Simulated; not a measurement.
# Mo2InO8Cs, r2SCAN: a self-consistent calculation at fixed positions

Program: an electronic-structure code (development build), plane waves with its own PAW datasets. The cell is a crystal's, with a point defect. It was generated, and needn't be a real material.

## Input

Lengths are in Å, energies in eV and positions fractional. Keys for the starting density, mixing and convergence are left out.

```yaml
crystal:
  lattice:
    - [5.99588, -0.002352, -0.01704]
    - [-2.999977, 5.149197, -0.017198]
    - [-0.02233, -0.038917, 7.879558]
  atoms:
    - { symbol: Mo, position: [0.328602, 0.664829, 0.247741] }
    - { symbol: Mo, position: [0.664471, 0.304371, 0.759855] }
    - { symbol: In, position: [0.995436, 0.011297, 0.978602] }
    - { symbol: O, position: [0.323165, 0.667233, 0.500681] }
    - { symbol: O, position: [0.639968, 0.333612, 0.491906] }
    - { symbol: Cs, position: [0.014591, 0.989206, 0.502696] }
    - { symbol: O, position: [0.151575, 0.311466, 0.158543] }
    - { symbol: O, position: [0.692067, 0.837979, 0.180933] }
    - { symbol: O, position: [0.16627, 0.857039, 0.173596] }
    - { symbol: O, position: [0.293546, 0.140542, 0.82745] }
    - { symbol: O, position: [0.853019, 0.714037, 0.834684] }
    - { symbol: O, position: [0.850693, 0.138457, 0.826105] }
kpoints:
  mp_grid: { grid: [4, 4, 3], shift: [0.5, 0.0, 0.5] }
magnetization:
  spin_polarized: false
scf:
  occupations: { method: fermi_dirac }
  lower_state_search: "off"
hamiltonian:
  pseudopotentials: { kind: paw }
  xc: r2scan
basis:
  ecutwfc: 500
```

## Result

- Free energy: -25777.0609 eV per cell, -2148.0884 eV per atom (its zero depends on the PAW datasets)
- Energy extrapolated to zero smearing: -25777.0602 eV per cell
- Valence electrons: 98
- k-points at the start of the run: 24
- Spin: not polarised

Electrons near each atom are the smooth valence density's integral over a sphere (radii in Å: Mo 1.40, In 1.40, O 0.95, Cs 1.40). The spheres may overlap, only waves up to 11 Å⁻¹ are summed, and the values aren't ionic charges.

| Atom | Electrons |
|---|---|
| Mo 1 | 12.75 |
| Mo 2 | 12.37 |
| In 3 | 12.26 |
| O 4 | 5.48 |
| O 5 | 5.36 |
| Cs 6 | 6.71 |
| O 7 | 5.65 |
| O 8 | 5.59 |
| O 9 | 5.60 |
| O 10 | 5.65 |
| O 11 | 5.62 |
| O 12 | 5.77 |

Long-wave Fourier components of the smooth valence density, as its integral over the cell times exp(-iG·r), in electrons:

| h k l | d, Å | Re | Im |
|---|---|---|---|
| 0 0 1 | 7.879 | 9.90 | 1.27 |
| 1 -1 0 | 5.183 | 8.53 | 0.94 |
| 1 0 0 | 5.179 | 8.75 | -1.83 |
| 0 1 0 | 5.148 | 11.6 | -0.22 |
| 1 0 -1 | 4.348 | 37.1 | -1.02 |
| 1 -1 1 | 4.330 | 34.8 | 3.31 |
| 1 -1 -1 | 4.330 | -8.38 | 0.89 |
| 0 1 -1 | 4.329 | -10.5 | -5.85 |
| 1 0 1 | 4.309 | -8.81 | 3.37 |
| 0 1 1 | 4.290 | 37.1 | 2.86 |
| 0 0 2 | 3.940 | -11.6 | 3.60 |
| 1 0 -2 | 3.151 | 17.3 | -2.81 |
| 0 1 -2 | 3.144 | 1.76 | -3.55 |
| 1 -1 2 | 3.137 | 17.7 | 0.99 |

This state isn't known to be the ground state.
